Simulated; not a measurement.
# Na2Ho2As2S8, r2SCAN: a self-consistent calculation at fixed positions

Program: an electronic-structure code (development build), plane waves with its own PAW datasets. The cell is a known structure type with other elements put in, at an estimated volume. It was generated, and needn't be a real material.

## Input

Lengths are in Å, energies in eV and positions fractional. Keys for the starting density, mixing and convergence are left out.

```yaml
crystal:
  lattice:
    - [-9.89643508, 0.0, 0.0]
    - [0.0, -4.93015348, 3.34732848]
    - [0.0, 4.93015348, 3.34732848]
  atoms:
    - { symbol: Na, position: [0.75, 0.7772, 0.4094] }
    - { symbol: Na, position: [0.25, 0.4094, 0.7772] }
    - { symbol: Ho, position: [0.5, 0.03778, 0.03778] }
    - { symbol: Ho, position: [0.0, 0.03778, 0.03778] }
    - { symbol: As, position: [0.25, 0.78297, 0.34903] }
    - { symbol: As, position: [0.75, 0.34903, 0.78297] }
    - { symbol: S, position: [0.4285, 0.5986, 0.1728] }
    - { symbol: S, position: [0.5715, 0.1728, 0.5986] }
    - { symbol: S, position: [0.0715, 0.5986, 0.1728] }
    - { symbol: S, position: [0.9285, 0.1728, 0.5986] }
    - { symbol: S, position: [0.25, 0.8603, 0.7297] }
    - { symbol: S, position: [0.75, 0.7297, 0.8603] }
    - { symbol: S, position: [0.75, 0.3113, 0.1275] }
    - { symbol: S, position: [0.25, 0.1275, 0.3113] }
kpoints:
  mp_grid: { grid: [2, 3, 3], shift: [0.5, 0.5, 0.5] }
magnetization:
  spin_polarized: false
scf:
  occupations: { method: fermi_dirac }
  lower_state_search: standard
hamiltonian:
  pseudopotentials: { kind: paw }
  xc: r2scan
basis:
  ecutwfc: 500
```

## Result

- Free energy: -42623.8632 eV per cell, -3044.5617 eV per atom (its zero depends on the PAW datasets)
- Energy extrapolated to zero smearing: -42623.4460 eV per cell
- Valence electrons: 138
- k-points at the start of the run: 4
- Spin: not polarised

Electrons near each atom are the smooth valence density's integral over a sphere (radii in Å: Na 1.40, Ho 1.40, As 1.40, S 1.32). The spheres may overlap, only waves up to 11 Å⁻¹ are summed, and the values aren't ionic charges.

| Atom | Electrons |
|---|---|
| Na 1 | 8.30 |
| Na 2 | 8.30 |
| Ho 3 | 18.80 |
| Ho 4 | 18.80 |
| As 5 | 14.80 |
| As 6 | 14.80 |
| S 7 | 5.42 |
| S 8 | 5.42 |
| S 9 | 5.42 |
| S 10 | 5.42 |
| S 11 | 5.46 |
| S 12 | 5.46 |
| S 13 | 5.49 |
| S 14 | 5.49 |

Long-wave Fourier components of the smooth valence density, as its integral over the cell times exp(-iG·r), in electrons:

| h k l | d, Å | Re | Im |
|---|---|---|---|
| 0 0 1 | 5.539 | 25.1 | -5.02 |
| 0 1 0 | 5.539 | 25.1 | -5.02 |
| 2 0 0 | 4.948 | -12.8 | 0.00 |
| 0 1 -1 | 4.930 | -5.12 | 0.00 |
| 1 0 1 | 4.833 | -16.0 | 5.11 |
| 1 0 -1 | 4.833 | 16.0 | 5.11 |
| 1 1 0 | 4.833 | 16.0 | -5.11 |
| 1 -1 0 | 4.833 | -16.0 | -5.11 |
| 1 1 -1 | 4.413 | -0.14 | 0.00 |
| 1 -1 1 | 4.413 | 0.14 | 0.00 |
| 2 1 0 | 3.690 | 34.2 | -14.0 |
| 2 -1 0 | 3.690 | 34.2 | 14.0 |
| 2 0 1 | 3.690 | 34.2 | -14.0 |
| 2 0 -1 | 3.690 | 34.2 | 14.0 |

This state isn't known to be the ground state.
